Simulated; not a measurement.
# HVBa2, r2SCAN +U with spin-orbit coupling: a self-consistent calculation at fixed positions

Program: an electronic-structure code (development build), plane waves with its own PAW datasets. The cell is a crystal's, with a point defect. It was generated, and needn't be a real material.

## Input

Lengths are in Å, energies in eV and positions fractional. Keys for the starting density, mixing and convergence are left out.

```yaml
crystal:
  lattice:
    - [3.764453, -0.137874, -3.841172]
    - [-0.091508, 3.639778, 0.046366]
    - [3.631467, -0.045143, 3.708186]
  atoms:
    - { symbol: H, position: [0.000288, 0.945127, 0.996534] }
    - { symbol: V, position: [0.500359, 0.011186, 0.456555] }
    - { symbol: Ba, position: [0.014288, 0.534626, 0.516577] }
    - { symbol: Ba, position: [0.426418, 0.4563, 0.992702] }
kpoints:
  mp_grid: { grid: [4, 5, 4], shift: [0.5, 0.5, 0.0] }
magnetization:
  noncollinear: true
  spin_orbit: true
scf:
  occupations: { method: fermi_dirac }
hamiltonian:
  pseudopotentials: { kind: paw_fr }
  xc: r2scan
  hubbard:
    projectors: all-electron-ortho-atomic
    sites: [{ species: V, l: d, u_eff: 5.06 }]
basis:
  ecutwfc: 500
```

## Result

- Free energy: -14827.4231 eV per cell, -3706.8558 eV per atom (its zero depends on the PAW datasets)
- Energy extrapolated to zero smearing: -14827.3688 eV per cell
- Valence electrons: 34
- k-points at the start of the run: 40
- Spin: spinor wavefunctions, with every site's spin moment under 0.01 μB

Electrons near each atom are the smooth valence density's integral over a sphere (radii in Å: H 0.66, V 1.40, Ba 1.40). The spheres may overlap, only waves up to 11 Å⁻¹ are summed, and the values aren't ionic charges.

| Atom | Electrons |
|---|---|
| H 1 | 0.58 |
| V 2 | 11.95 |
| Ba 3 | 7.50 |
| Ba 4 | 7.51 |

Eigenvalues of the Hubbard occupation matrices (spin and orbital together):

- V 2 3d: 0.02 0.02 0.03 0.03 0.11 0.11 0.91 0.91 0.92 0.92

Long-wave Fourier components of the smooth valence density, as its integral over the cell times exp(-iG·r), in electrons:

| h k l | d, Å | Re | Im |
|---|---|---|---|
| 1 0 0 | 5.372 | -9.55 | -3.70 |
| 0 0 1 | 5.189 | -9.75 | -1.92 |
| 1 0 -1 | 3.772 | 0.90 | -4.68 |
| 1 0 1 | 3.693 | 1.40 | 1.20 |
| 0 1 0 | 3.636 | 1.37 | -0.64 |
| 1 -1 0 | 3.087 | -7.70 | -0.72 |
| 0 1 -1 | 3.003 | -6.92 | 1.91 |
| 0 1 1 | 2.952 | -7.23 | -3.42 |
| 1 1 0 | 2.940 | -8.02 | 3.98 |
| 2 0 0 | 2.686 | 12.5 | 1.69 |
| 1 -1 1 | 2.657 | 12.9 | 3.01 |
| 1 -1 -1 | 2.649 | 13.1 | -0.78 |
| 0 0 2 | 2.594 | 11.9 | 3.56 |
| 1 1 -1 | 2.587 | 12.0 | -1.20 |

A later search on this cell and these settings reached a lower state, so the state above isn't the ground state.
